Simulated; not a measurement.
# O8Se2Rh2CaI2, PBE: a self-consistent calculation at fixed positions

Program: an electronic-structure code (development build), plane waves with its own PAW datasets. The cell is a stack of two films. It was generated, and needn't be a real material.

## Input

Lengths are in Å, energies in eV and positions fractional. Keys for the starting density, mixing and convergence are left out.

```yaml
crystal:
  lattice:
    - [4.678599, 4.7e-05, -0.002513]
    - [-0.938898, -7.377509, 0.002113]
    - [-0.004438, -0.001801, 8.266463]
  atoms:
    - { symbol: O, position: [0.397507, 0.157609, 0.188089] }
    - { symbol: O, position: [0.96076, 0.649119, 0.162368] }
    - { symbol: O, position: [0.324726, 0.800866, 0.407216] }
    - { symbol: O, position: [0.771963, 0.328328, 0.437921] }
    - { symbol: O, position: [0.960734, 0.309093, 0.067206] }
    - { symbol: O, position: [0.493374, 0.800789, 0.051491] }
    - { symbol: O, position: [0.38411, 0.492766, 0.281771] }
    - { symbol: O, position: [0.858871, 0.009921, 0.295843] }
    - { symbol: Se, position: [0.054013, 0.112853, 0.122167] }
    - { symbol: Se, position: [0.295447, 0.68786, 0.224079] }
    - { symbol: Rh, position: [0.686362, 0.400287, 0.183645] }
    - { symbol: Rh, position: [0.551439, 0.070136, 0.424229] }
    - { symbol: Ca, position: [0.28002, 0.043472, 0.764962] }
    - { symbol: I, position: [0.767142, 0.287901, 0.907322] }
    - { symbol: I, position: [0.777637, 0.781218, 0.620518] }
kpoints:
  mp_grid: { grid: [4, 3, 2], shift: [0.5, 0.0, 0.0] }
magnetization:
  spin_polarized: false
scf:
  occupations: { method: fermi_dirac }
  lower_state_search: "off"
hamiltonian:
  pseudopotentials: { kind: paw }
  xc: pbe
total_charge: -2
basis:
  ecutwfc: 420
```

## Result

- Free energy: -45087.4990 eV per cell, -3005.8333 eV per atom (its zero depends on the PAW datasets)
- Energy extrapolated to zero smearing: -45087.3836 eV per cell
- Valence electrons: 160
- k-points at the start of the run: 12
- Spin: not polarised

Electrons near each atom are the smooth valence density's integral over a sphere (radii in Å: O 0.95, Se 1.40, Rh 1.40, Ca 1.40, I 1.40). The spheres may overlap, only waves up to 11 Å⁻¹ are summed, and the values aren't ionic charges.

| Atom | Electrons |
|---|---|
| O 1 | 5.80 |
| O 2 | 5.82 |
| O 3 | 5.72 |
| O 4 | 5.48 |
| O 5 | 6.49 |
| O 6 | 5.54 |
| O 7 | 5.95 |
| O 8 | 5.70 |
| Se 9 | 17.00 |
| Se 10 | 17.61 |
| Rh 11 | 17.27 |
| Rh 12 | 16.43 |
| Ca 13 | 8.46 |
| I 14 | 16.50 |
| I 15 | 15.16 |

Long-wave Fourier components of the smooth valence density, as its integral over the cell times exp(-iG·r), in electrons:

| h k l | d, Å | Re | Im |
|---|---|---|---|
| 0 0 1 | 8.267 | 10.8 | -49.7 |
| 0 1 0 | 7.378 | 13.4 | -14.1 |
| 0 1 1 | 5.505 | -18.7 | -12.1 |
| 0 1 -1 | 5.503 | -9.32 | -33.5 |
| 1 0 0 | 4.641 | -9.01 | 19.9 |
| 1 -1 0 | 4.173 | -22.5 | -4.87 |
| 0 0 2 | 4.133 | -15.1 | -17.3 |
| 1 0 -1 | 4.049 | 29.6 | -11.1 |
| 1 0 1 | 4.045 | 5.95 | 3.26 |
| 1 -1 -1 | 3.727 | -7.23 | -11.2 |
| 1 -1 1 | 3.724 | 7.03 | 14.4 |
| 1 1 0 | 3.722 | 20.6 | -16.6 |
| 0 2 0 | 3.689 | -18.6 | -7.35 |
| 0 1 2 | 3.607 | 25.5 | -3.27 |

This state isn't known to be the ground state.
